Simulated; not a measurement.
# CsTa3O10Ca2, PBE: a self-consistent calculation at fixed positions

Program: an electronic-structure code (development build), plane waves with its own PAW datasets. The cell is strained, with displaced atoms. It was generated, and needn't be a real material.

## Input

Lengths are in Å, energies in eV and positions fractional. Keys for the starting density, mixing and convergence are left out.

```yaml
crystal:
  lattice:
    - [3.9809489, 0.00645721, 0.00601334]
    - [0.00645721, 3.97012393, -0.00328709]
    - [0.02372701, -0.01296996, 15.71956011]
  atoms:
    - { symbol: Cs, position: [0.50935281, 0.50773626, 0.49730576] }
    - { symbol: Ta, position: [0.99465144, 0.011013, 0.00642231] }
    - { symbol: Ta, position: [0.99608669, 0.00118903, 0.27458313] }
    - { symbol: Ta, position: [0.9967704, 0.99704086, 0.72390618] }
    - { symbol: O, position: [0.99275471, 0.49876055, 0.25395081] }
    - { symbol: O, position: [0.48937663, 0.00839527, 0.25294785] }
    - { symbol: O, position: [0.00949826, 0.47979629, 0.75007275] }
    - { symbol: O, position: [0.50366431, 0.98888038, 0.74780292] }
    - { symbol: O, position: [0.01576483, 0.9932502, 0.11934923] }
    - { symbol: O, position: [0.00165868, 0.99995866, 0.87377883] }
    - { symbol: O, position: [0.00013118, 0.00847981, 0.39235784] }
    - { symbol: O, position: [0.99043564, 0.98760131, 0.60921158] }
    - { symbol: Ca, position: [0.50149201, 0.49521834, 0.14592024] }
    - { symbol: Ca, position: [0.50508518, 0.50007887, 0.85613843] }
    - { symbol: O, position: [0.00223049, 0.50481134, 0.00064009] }
    - { symbol: O, position: [0.49430632, 0.00380914, 0.00417739] }
kpoints:
  mp_grid: { grid: [5, 5, 2], shift: [0.0, 0.0, 0.5] }
magnetization:
  spin_polarized: false
scf:
  occupations: { method: fermi_dirac }
  lower_state_search: "off"
hamiltonian:
  pseudopotentials: { kind: paw }
  xc: pbe
basis:
  ecutwfc: 420
```

## Result

- Free energy: -44796.1486 eV per cell, -2799.7593 eV per atom (its zero depends on the PAW datasets)
- Energy extrapolated to zero smearing: -44796.1480 eV per cell
- Valence electrons: 128
- k-points at the start of the run: 25
- Spin: not polarised

Electrons near each atom are the smooth valence density's integral over a sphere (radii in Å: Cs 1.40, Ta 1.40, O 0.95, Ca 1.40). The spheres may overlap, only waves up to 11 Å⁻¹ are summed, and the values aren't ionic charges.

| Atom | Electrons |
|---|---|
| Cs 1 | 6.69 |
| Ta 2 | 12.23 |
| Ta 3 | 11.78 |
| Ta 4 | 11.87 |
| O 5 | 5.77 |
| O 6 | 5.77 |
| O 7 | 5.77 |
| O 8 | 5.76 |
| O 9 | 5.84 |
| O 10 | 5.66 |
| O 11 | 5.64 |
| O 12 | 5.71 |
| Ca 13 | 8.32 |
| Ca 14 | 8.31 |
| O 15 | 5.79 |
| O 16 | 5.79 |

Long-wave Fourier components of the smooth valence density, as its integral over the cell times exp(-iG·r), in electrons:

| h k l | d, Å | Re | Im |
|---|---|---|---|
| 0 0 1 | 15.720 | 22.7 | -0.60 |
| 0 0 2 | 7.860 | -16.1 | -0.76 |
| 0 0 3 | 5.240 | 8.11 | -2.16 |
| 1 0 0 | 3.981 | 27.6 | 0.39 |
| 0 1 0 | 3.970 | 27.5 | -0.70 |
| 0 0 4 | 3.930 | 25.1 | -2.44 |
| 1 0 1 | 3.862 | 0.75 | -0.65 |
| 1 0 -1 | 3.856 | 1.78 | -0.92 |
| 0 1 -1 | 3.851 | 1.87 | -0.76 |
| 0 1 1 | 3.848 | 0.49 | -0.89 |
| 1 0 2 | 3.556 | -5.57 | -0.31 |
| 1 0 -2 | 3.547 | -4.98 | 0.64 |
| 0 1 -2 | 3.546 | -6.02 | 1.66 |
| 0 1 2 | 3.541 | -4.61 | -1.06 |

This state isn't known to be the ground state.
